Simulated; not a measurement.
# Be4NiCu3, PBEsol with spin-orbit coupling: a self-consistent calculation at fixed positions

Program: an electronic-structure code (development build), plane waves with its own PAW datasets. The cell is a crystal's, with a point defect. It was generated, and needn't be a real material.

## Input

Lengths are in Å, energies in eV and positions fractional. Keys for the starting density, mixing and convergence are left out.

```yaml
crystal:
  lattice:
    - [2.718969, 2.694847, -2.721496]
    - [-2.700719, 2.637662, 2.682561]
    - [2.778411, -0.010342, 2.770596]
  atoms:
    - { symbol: Be, position: [0.966681, 0.00167, 0.008338] }
    - { symbol: Be, position: [0.466124, 0.516179, 0.990355] }
    - { symbol: Be, position: [0.748877, 0.196563, 0.441524] }
    - { symbol: Be, position: [0.255554, 0.739711, 0.511093] }
    - { symbol: Ni, position: [0.280229, 0.227054, 0.521442], spin: 2, spin_axis: [0.7081, -0.00264, 0.70611] }
    - { symbol: Cu, position: [0.799065, 0.754752, 0.550126], spin: 1, spin_axis: [0.7081, -0.00264, 0.70611] }
    - { symbol: Cu, position: [0.45066, 0.98867, 0.934439], spin: 1, spin_axis: [0.7081, -0.00264, 0.70611] }
    - { symbol: Cu, position: [0.002579, 0.532126, 0.95477], spin: 1, spin_axis: [0.7081, -0.00264, 0.70611] }
kpoints:
  mp_grid: { grid: [4, 4, 5], shift: [0.5, 0.5, 0.0] }
magnetization:
  noncollinear: true
  spin_orbit: true
scf:
  occupations: { method: gaussian, width: 0.1006 }
hamiltonian:
  pseudopotentials: { kind: paw_fr }
  xc: pbesol
basis:
  ecutwfc: 420
```

## Result

- Free energy: -25934.0348 eV per cell, -3241.7543 eV per atom (its zero depends on the PAW datasets)
- Energy extrapolated to zero smearing: -25934.0261 eV per cell
- Valence electrons: 83
- k-points at the start of the run: 80
- Spin: spinor wavefunctions, with every site's spin moment under 0.01 μB

Electrons near each atom are the smooth valence density's integral over a sphere (radii in Å: Be 1.31, Ni 1.38, Cu 1.40). The spheres may overlap, only waves up to 11 Å⁻¹ are summed, and the values aren't ionic charges.

| Atom | Electrons |
|---|---|
| Be 1 | 2.26 |
| Be 2 | 2.13 |
| Be 3 | 2.10 |
| Be 4 | 2.44 |
| Ni 5 | 17.95 |
| Cu 6 | 19.06 |
| Cu 7 | 19.11 |
| Cu 8 | 18.99 |

Long-wave Fourier components of the smooth valence density, as its integral over the cell times exp(-iG·r), in electrons:

| h k l | d, Å | Re | Im |
|---|---|---|---|
| 1 0 0 | 4.406 | 2.83 | -4.94 |
| 0 1 0 | 4.344 | 3.38 | 5.78 |
| 0 0 1 | 3.924 | -0.08 | 17.8 |
| 1 -1 0 | 3.826 | -1.66 | -15.1 |
| 1 0 -1 | 2.934 | 0.03 | -3.62 |
| 1 0 1 | 2.926 | -0.70 | -4.65 |
| 0 1 -1 | 2.921 | 1.29 | 1.20 |
| 0 1 1 | 2.903 | -6.99 | 5.26 |
| 1 -1 1 | 2.743 | -44.8 | -0.86 |
| 1 -1 -1 | 2.736 | -52.5 | 5.80 |
| 1 1 0 | 2.666 | -50.2 | 3.34 |
| 2 -1 0 | 2.315 | -0.55 | 4.86 |
| 1 -2 0 | 2.288 | 1.44 | 0.85 |
| 1 1 -1 | 2.211 | 0.57 | 6.99 |

This state isn't known to be the ground state.
